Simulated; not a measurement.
# Ga, r2SCAN: a self-consistent calculation at fixed positions

Program: an electronic-structure code (development build), plane waves with its own PAW datasets. The system is an isolated atom, molecule or cluster in a periodic box.

## Input

Lengths are in Å, energies in eV and positions fractional. Keys for the starting density, mixing and convergence are left out.

```yaml
crystal:
  lattice:
    - [10.033138, 0.0, 0.0]
    - [0.0, 8.682083, 0.0]
    - [0.0, 0.0, 8.586851]
  atoms:
    - { symbol: Ga, position: [0.670278, 0.039157, 0.911559] }
kpoints:
  mp_grid: { grid: [1, 1, 1], shift: [0.0, 0.0, 0.0] }
magnetization:
  spin_polarized: false
scf:
  occupations: { method: methfessel_paxton, width: 0.1283 }
  lower_state_search: "off"
hamiltonian:
  pseudopotentials: { kind: paw }
  xc: r2scan
basis:
  ecutwfc: 500
```

## Result

- Free energy: -3786.9076 eV per cell, -3786.9076 eV per atom (its zero depends on the PAW datasets)
- Energy extrapolated to zero smearing: -3786.8941 eV per cell
- Valence electrons: 13
- k-points at the start of the run: 1
- Spin: not polarised

Electrons near each atom are the smooth valence density's integral over a sphere (radii in Å: Ga 1.40). The spheres may overlap, only waves up to 11 Å⁻¹ are summed, and the values aren't ionic charges.

| Atom | Electrons |
|---|---|
| Ga 1 | 11.48 |

Long-wave Fourier components of the smooth valence density, as its integral over the cell times exp(-iG·r), in electrons:

| h k l | d, Å | Re | Im |
|---|---|---|---|
| 1 0 0 | 10.033 | -5.98 | 10.9 |
| 0 1 0 | 8.682 | 11.9 | -2.98 |
| 0 0 1 | 8.587 | 10.4 | 6.43 |
| 1 1 0 | 6.565 | -2.97 | 11.4 |
| 1 -1 0 | 6.565 | -7.99 | 8.63 |
| 1 0 1 | 6.524 | -10.2 | 5.77 |
| 1 0 -1 | 6.524 | 0.64 | 11.7 |
| 0 1 1 | 6.105 | 11.0 | 3.52 |
| 0 1 -1 | 6.105 | 8.04 | -8.30 |
| 1 1 1 | 5.215 | -8.09 | 7.69 |
| 1 1 -1 | 5.215 | 3.31 | 10.7 |
| 1 -1 1 | 5.215 | -10.8 | 2.96 |
| 1 -1 -1 | 5.215 | -2.12 | 11.0 |
| 2 0 0 | 5.017 | -5.99 | -9.37 |

A later search on this cell and these settings reached a state 47 meV per atom lower, so the state above isn't the ground state.
